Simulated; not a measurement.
# Sb2Ag5, a composed functional: a self-consistent calculation at fixed positions

Program: an electronic-structure code (development build), plane waves with its own PAW datasets. The cell is a crystal's, with a point defect. It was generated, and needn't be a real material.

## Input

Lengths are in Å, energies in eV and positions fractional. Keys for the starting density, mixing and convergence are left out.

```yaml
crystal:
  lattice:
    - [5.843394, 0.080297, -0.009664]
    - [0.070159, 5.060582, 0.004713]
    - [-0.007789, 0.004347, 4.691012]
  atoms:
    - { symbol: Sb, position: [0.966086, 0.974182, 0.980852] }
    - { symbol: Sb, position: [0.458541, 0.024632, 0.987561] }
    - { symbol: Ag, position: [0.26896, 0.480267, 0.004123] }
    - { symbol: Ag, position: [0.762764, 0.492446, 0.008414] }
    - { symbol: Ag, position: [0.990376, 0.642043, 0.536055] }
    - { symbol: Ag, position: [0.243901, 0.157382, 0.512404] }
    - { symbol: Ag, position: [0.724865, 0.140419, 0.548496] }
kpoints:
  mp_grid: { grid: [2, 2, 3], shift: [0, 0, 0] }
magnetization:
  spin_polarized: false
scf:
  occupations: { method: fermi_dirac, width: 0.0435 }
hamiltonian:
  pseudopotentials: { kind: paw }
  xc:
    exchange: pbe
    correlation: pbe
    exx: { coeff: 0.477, omega: 0.288 }
basis:
  ecutwfc: 420
```

## Result

The hybrid ran on the mesh above. Its free energy and density were then corrected to a 3×4×4 mesh, by adding the change that a PBE run showed between the two meshes.

- Free energy: -50967.1146 eV per cell, -7281.0164 eV per atom (its zero depends on the PAW datasets)
- Valence electrons: 125
- k-points at the start of the run: 8
- Spin: not polarised

Electrons near each atom are the smooth valence density's integral over a sphere (radii in Å: Sb 1.40, Ag 1.40). The spheres may overlap, only waves up to 11 Å⁻¹ are summed, and the values aren't ionic charges.

| Atom | Electrons |
|---|---|
| Sb 1 | 13.30 |
| Sb 2 | 13.32 |
| Ag 3 | 18.22 |
| Ag 4 | 18.19 |
| Ag 5 | 18.18 |
| Ag 6 | 18.22 |
| Ag 7 | 18.23 |

Long-wave Fourier components of the smooth valence density, as its integral over the cell times exp(-iG·r), in electrons:

| h k l | d, Å | Re | Im |
|---|---|---|---|
| 1 0 0 | 5.842 | 14.3 | 0.31 |
| 0 1 0 | 5.059 | 0.51 | -16.2 |
| 0 0 1 | 4.691 | 8.60 | 10.7 |
| 1 1 0 | 3.878 | -13.5 | 16.1 |
| 1 -1 0 | 3.773 | -6.00 | -16.0 |
| 1 0 -1 | 3.664 | -9.77 | -3.49 |
| 1 0 1 | 3.652 | -15.8 | 2.48 |
| 0 1 1 | 3.443 | -14.1 | 13.2 |
| 0 1 -1 | 3.437 | -17.2 | 4.62 |
| 1 1 -1 | 2.990 | 14.5 | -8.61 |
| 1 1 1 | 2.988 | 4.43 | -8.37 |
| 1 -1 -1 | 2.945 | 7.96 | 10.6 |
| 1 -1 1 | 2.935 | 9.54 | 3.36 |
| 2 0 0 | 2.921 | -20.6 | 9.61 |

This state isn't known to be the ground state.
